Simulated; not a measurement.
# SnSe4Cu2Bi, a composed functional: a self-consistent calculation at fixed positions

Program: an electronic-structure code (development build), plane waves with its own PAW datasets. The cell is a known structure type with other elements put in, then strained and with its atoms displaced. It was generated, and needn't be a real material.

## Input

Lengths are in Å, energies in eV and positions fractional. Keys for the starting density, mixing and convergence are left out.

```yaml
crystal:
  lattice:
    - [0.008923, 5.926546, 0.00427]
    - [5.923942, 0.008923, -0.019696]
    - [2.986062, 2.963479, -5.888576]
  atoms:
    - { symbol: Sn, position: [0.50466, 0.499847, 0.017557] }
    - { symbol: Se, position: [0.632938, 0.643272, 0.252022] }
    - { symbol: Se, position: [0.386007, 0.907436, 0.722148] }
    - { symbol: Se, position: [0.138865, 0.133036, 0.255042] }
    - { symbol: Se, position: [0.87222, 0.359634, 0.74702] }
    - { symbol: Cu, position: [0.728728, 0.22102, 0.488449] }
    - { symbol: Cu, position: [0.251887, 0.735911, 0.509557] }
    - { symbol: Bi, position: [0.987239, 0.96496, 0.027823] }
kpoints:
  mp_grid: { grid: [4, 4, 3], shift: [0.0, 0.5, 0.5] }
magnetization:
  spin_polarized: false
scf:
  occupations: { method: fermi_dirac }
  lower_state_search: "off"
hamiltonian:
  pseudopotentials: { kind: paw }
  xc:
    exchange: { pbe: { weight: 1.0, kappa: 0.529, mu: 0.1551 } }
    correlation: pbesol
basis:
  ecutwfc: 420
```

## Result

- Free energy: -53218.6070 eV per cell, -6652.3259 eV per atom (its zero depends on the PAW datasets)
- Energy extrapolated to zero smearing: -53218.5607 eV per cell
- Valence electrons: 131
- k-points at the start of the run: 24
- Spin: not polarised

Electrons near each atom are the smooth valence density's integral over a sphere (radii in Å: Sn 1.40, Se 1.40, Cu 1.40, Bi 1.40). The spheres may overlap, only waves up to 11 Å⁻¹ are summed, and the values aren't ionic charges.

| Atom | Electrons |
|---|---|
| Sn 1 | 12.33 |
| Se 2 | 15.37 |
| Se 3 | 15.15 |
| Se 4 | 15.16 |
| Se 5 | 15.03 |
| Cu 6 | 18.49 |
| Cu 7 | 18.38 |
| Bi 8 | 13.08 |

Long-wave Fourier components of the smooth valence density, as its integral over the cell times exp(-iG·r), in electrons:

| h k l | d, Å | Re | Im |
|---|---|---|---|
| 0 0 1 | 5.881 | -14.7 | -3.80 |
| 0 1 1 | 5.305 | -1.64 | 2.16 |
| 1 0 0 | 5.296 | -3.32 | 1.61 |
| 1 0 1 | 5.290 | 5.37 | 2.10 |
| 0 1 0 | 5.277 | 5.23 | 0.21 |
| 1 1 1 | 4.196 | -11.0 | -1.71 |
| 1 -1 0 | 4.183 | -12.1 | 0.35 |
| 1 1 2 | 3.422 | 48.6 | 49.9 |
| 1 -1 -1 | 3.418 | 49.2 | 45.6 |
| 1 1 0 | 3.410 | 41.9 | -37.9 |
| 1 -1 1 | 3.400 | 50.4 | -52.4 |
| 0 1 2 | 3.279 | 5.28 | 1.29 |
| 1 0 -1 | 3.272 | 2.17 | 3.04 |
| 1 0 2 | 3.268 | -7.71 | 1.44 |

This state isn't known to be the ground state.
